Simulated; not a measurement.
# Rb, r2SCAN: a self-consistent calculation at fixed positions

Program: an electronic-structure code (development build), plane waves with its own PAW datasets. The cell is a known structure type with other elements put in, at an estimated volume. It was generated, and needn't be a real material.

## Input

Lengths are in Å, energies in eV and positions fractional. Keys for the starting density, mixing and convergence are left out.

```yaml
crystal:
  lattice:
    - [-2.383077, 2.383077, 1.962107]
    - [2.383077, -2.383077, 1.962107]
    - [2.383077, 2.383077, -1.962107]
  atoms:
    - { symbol: Rb, position: [0.0, 0.0, 0.0] }
kpoints:
  mp_grid: { grid: [6, 6, 5], shift: [0.5, 0.5, 0.5] }
magnetization:
  spin_polarized: false
scf:
  occupations: { method: cold, width: 0.043 }
  lower_state_search: "off"
hamiltonian:
  pseudopotentials: { kind: paw }
  xc: r2scan
basis:
  ecutwfc: 500
```

## Result

- Free energy: -3277.3196 eV per cell, -3277.3196 eV per atom (its zero depends on the PAW datasets)
- Energy extrapolated to zero smearing: -3277.3192 eV per cell
- Valence electrons: 9
- k-points at the start of the run: 54
- Spin: not polarised

Electrons near each atom are the smooth valence density's integral over a sphere (radii in Å: Rb 1.40). The spheres may overlap, only waves up to 11 Å⁻¹ are summed, and the values aren't ionic charges.

| Atom | Electrons |
|---|---|
| Rb 1 | 7.50 |

Long-wave Fourier components of the smooth valence density, as its integral over the cell times exp(-iG·r), in electrons:

| h k l | d, Å | Re | Im |
|---|---|---|---|
| 0 0 1 | 3.370 | 4.66 | 0.00 |
| 1 -1 0 | 3.370 | 4.68 | 0.00 |
| 0 1 0 | 3.030 | 4.20 | 0.00 |
| 0 1 -1 | 3.030 | 4.20 | 0.00 |
| 1 0 0 | 3.030 | 4.20 | 0.00 |
| 1 0 -1 | 3.030 | 4.20 | 0.00 |
| 1 -1 1 | 2.383 | 2.89 | 0.00 |
| 1 -1 -1 | 2.383 | 2.89 | 0.00 |
| 1 1 -1 | 1.962 | 1.73 | 0.00 |
| 2 -1 -1 | 1.873 | 1.48 | 0.00 |
| 2 -1 0 | 1.873 | 1.48 | 0.00 |
| 0 1 1 | 1.873 | 1.49 | 0.00 |
| 0 1 -2 | 1.873 | 1.49 | 0.00 |
| 1 0 1 | 1.873 | 1.49 | 0.00 |

This state isn't known to be the ground state.
